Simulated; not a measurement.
# HTl, PBE: a self-consistent calculation at fixed positions

Program: an electronic-structure code (development build), plane waves with its own PAW datasets. The cell is a known structure type with other elements put in, at an estimated volume. It was generated, and needn't be a real material.

## Input

Lengths are in Å, energies in eV and positions fractional. Keys for the starting density, mixing and convergence are left out.

```yaml
crystal:
  lattice:
    - [2.908389, 0.0, 0.0]
    - [0.0, 2.908389, 0.0]
    - [0.0, 0.0, 3.059411]
  atoms:
    - { symbol: H, position: [0.5, 0.5, 0.5] }
    - { symbol: Tl, position: [0.0, 0.0, 0.0] }
kpoints:
  mp_grid: { grid: [6, 6, 6], shift: [0.5, 0.5, 0.0] }
magnetization:
  spin_polarized: false
scf:
  occupations: { method: fermi_dirac }
  lower_state_search: "off"
hamiltonian:
  pseudopotentials: { kind: paw }
  xc: pbe
basis:
  ecutwfc: 420
```

## Result

- Free energy: -11458.3225 eV per cell, -5729.1612 eV per atom (its zero depends on the PAW datasets)
- Energy extrapolated to zero smearing: -11458.3141 eV per cell
- Valence electrons: 14
- k-points at the start of the run: 24
- Spin: not polarised

Electrons near each atom are the smooth valence density's integral over a sphere (radii in Å: H 0.66, Tl 1.40). The spheres may overlap, only waves up to 11 Å⁻¹ are summed, and the values aren't ionic charges.

| Atom | Electrons |
|---|---|
| H 1 | 0.59 |
| Tl 2 | 11.41 |

Long-wave Fourier components of the smooth valence density, as its integral over the cell times exp(-iG·r), in electrons:

| h k l | d, Å | Re | Im |
|---|---|---|---|
| 0 0 1 | 3.059 | 6.33 | 0.00 |
| 0 1 0 | 2.908 | 5.96 | 0.00 |
| 1 0 0 | 2.908 | 5.96 | 0.00 |
| 0 1 1 | 2.108 | 4.68 | 0.00 |
| 0 1 -1 | 2.108 | 4.68 | 0.00 |
| 1 0 1 | 2.108 | 4.68 | 0.00 |
| 1 0 -1 | 2.108 | 4.68 | 0.00 |
| 1 1 0 | 2.057 | 4.46 | 0.00 |
| 1 -1 0 | 2.057 | 4.46 | 0.00 |
| 1 1 1 | 1.707 | 2.38 | 0.00 |
| 1 1 -1 | 1.707 | 2.38 | 0.00 |
| 1 -1 1 | 1.707 | 2.38 | 0.00 |
| 1 -1 -1 | 1.707 | 2.38 | 0.00 |
| 0 0 2 | 1.530 | 2.26 | 0.00 |

This state isn't known to be the ground state.
